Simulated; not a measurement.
# F6VHf, r2SCAN +U: a self-consistent calculation at fixed positions

Program: an electronic-structure code (development build), plane waves with its own PAW datasets. The cell is strained, with displaced atoms. It was generated, and needn't be a real material.

## Input

Lengths are in Å, energies in eV and positions fractional. Keys for the starting density, mixing and convergence are left out.

```yaml
crystal:
  lattice:
    - [0.145558, 4.176129, 4.091261]
    - [4.112059, 0.090778, 4.146041]
    - [4.087764, 4.206614, 0.115072]
  atoms:
    - { symbol: F, position: [0.223039, 0.265569, 0.733837] }
    - { symbol: F, position: [0.738875, 0.76982, 0.251128] }
    - { symbol: F, position: [0.775024, 0.245578, 0.258196] }
    - { symbol: F, position: [0.245127, 0.777819, 0.725049] }
    - { symbol: F, position: [0.243423, 0.74294, 0.237867] }
    - { symbol: F, position: [0.752912, 0.237812, 0.771186] }
    - { symbol: V, position: [0.510857, 0.498048, 0.476795] }
    - { symbol: Hf, position: [0.99788, 0.98749, 0.012367] }
kpoints:
  mp_grid: { grid: [4, 4, 4], shift: [0.0, 0.0, 0.0] }
magnetization:
  spin_polarized: true
scf:
  occupations: { method: tetrahedron }
hamiltonian:
  pseudopotentials: { kind: paw }
  xc: r2scan
  hubbard:
    projectors: all-electron-ortho-atomic
    sites: [{ species: V, l: d, u_eff: 6.67 }]
basis:
  ecutwfc: 500
```

## Result

- Free energy: -23518.9774 eV per cell, -2939.8722 eV per atom (its zero depends on the PAW datasets)
- Valence electrons: 81
- k-points at the start of the run: 36
- Spin: collinear
- Total spin moment of the cell: about 3.0 μB

Electrons near each atom are the smooth valence density's integral over a sphere (radii in Å: F 0.96, V 1.40, Hf 1.40). The spheres may overlap, only waves up to 11 Å⁻¹ are summed, and the values aren't ionic charges. The spin moments are the program's own, from other spheres that don't overlap.

| Atom | Electrons | Spin moment, μB |
|---|---|---|
| F 1 | 6.78 | 0.00 |
| F 2 | 6.83 | 0.00 |
| F 3 | 6.83 | 0.01 |
| F 4 | 6.79 | 0.00 |
| F 5 | 6.81 | 0.00 |
| F 6 | 6.78 | 0.00 |
| V 7 | 12.18 | 2.15 |
| Hf 8 | 24.46 | 0.00 |

Eigenvalues of the Hubbard occupation matrices (spin up; spin down):

- V 7 3d: 0.07 0.09 0.99 0.99 1.00; 0.02 0.02 0.02 0.06 0.08

Long-wave Fourier components of the smooth valence density, as its integral over the cell times exp(-iG·r), in electrons:

| h k l | d, Å | Re | Im |
|---|---|---|---|
| 1 1 1 | 4.844 | 12.8 | -0.37 |
| 0 1 0 | 4.704 | 12.5 | 1.36 |
| 0 0 1 | 4.663 | 10.2 | -3.18 |
| 1 0 0 | 4.616 | 13.0 | 0.96 |
| 1 0 1 | 4.144 | 42.1 | 1.64 |
| 1 1 0 | 4.058 | 42.0 | 0.38 |
| 0 1 1 | 4.023 | 41.9 | 1.41 |
| 1 1 2 | 2.930 | 14.3 | 2.14 |
| 2 1 1 | 2.920 | 14.4 | -3.40 |
| 1 2 1 | 2.918 | 14.3 | 5.87 |
| 0 1 -1 | 2.880 | 13.8 | 0.97 |
| 1 -1 0 | 2.845 | 13.9 | 1.12 |
| 1 0 -1 | 2.799 | 13.6 | 0.69 |
| 2 1 2 | 2.528 | 4.79 | -1.34 |

This state isn't known to be the ground state.
